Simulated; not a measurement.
# SiGe, PBE0: a self-consistent calculation at fixed positions

Program: an electronic-structure code (development build), plane waves with its own PAW datasets. The cell is a known structure type with other elements put in, at an estimated volume. It was generated, and needn't be a real material.

## Input

Lengths are in Å, energies in eV and positions fractional. Keys for the starting density, mixing and convergence are left out.

```yaml
crystal:
  lattice:
    - [0.0, 2.540704, 2.540704]
    - [2.540704, 0.0, 2.540704]
    - [2.540704, 2.540704, 0.0]
  atoms:
    - { symbol: Si, position: [0.0, 0.0, 0.0] }
    - { symbol: Ge, position: [0.5, 0.5, 0.5] }
kpoints:
  mp_grid: { grid: [4, 4, 4], shift: [0, 0, 0] }
magnetization:
  spin_polarized: false
scf:
  occupations: { method: fermi_dirac, width: 0.0652 }
hamiltonian:
  pseudopotentials: { kind: paw }
  xc: pbe0
basis:
  ecutwfc: 420
```

## Result

The hybrid ran on the mesh above. Its free energy and density were then corrected to a 6×6×6 mesh, by adding the change that a PBE run showed between the two meshes.

- Free energy: -4931.2097 eV per cell, -2465.6049 eV per atom (its zero depends on the PAW datasets)
- Valence electrons: 18
- k-points at the start of the run: 8
- Spin: not polarised

Electrons near each atom are the smooth valence density's integral over a sphere (radii in Å: Si 1.40, Ge 1.40). The spheres may overlap, only waves up to 11 Å⁻¹ are summed, and the values aren't ionic charges.

| Atom | Electrons |
|---|---|
| Si 1 | 3.43 |
| Ge 2 | 13.11 |

Long-wave Fourier components of the smooth valence density, as the integral over the cell of the density times exp(-iG·r), in electrons:

| h k l | d, Å | Re | Im |
|---|---|---|---|
| 0 0 1 | 2.934 | -8.56 | 0.00 |
| 0 1 0 | 2.934 | -8.56 | 0.00 |
| 1 0 0 | 2.934 | -8.56 | 0.00 |
| 1 1 1 | 2.934 | -8.56 | 0.00 |
| 0 1 1 | 2.541 | 9.23 | 0.00 |
| 1 0 1 | 2.541 | 9.23 | 0.00 |
| 1 1 0 | 2.541 | 9.23 | 0.00 |
| 0 1 -1 | 1.796 | 6.52 | 0.00 |
| 1 0 -1 | 1.796 | 6.52 | 0.00 |
| 1 1 2 | 1.796 | 6.52 | 0.00 |
| 1 -1 0 | 1.796 | 6.52 | 0.00 |
| 1 2 1 | 1.796 | 6.52 | 0.00 |
| 2 1 1 | 1.796 | 6.52 | 0.00 |
| 0 1 2 | 1.532 | -5.93 | 0.00 |

This state isn't known to be the ground state.
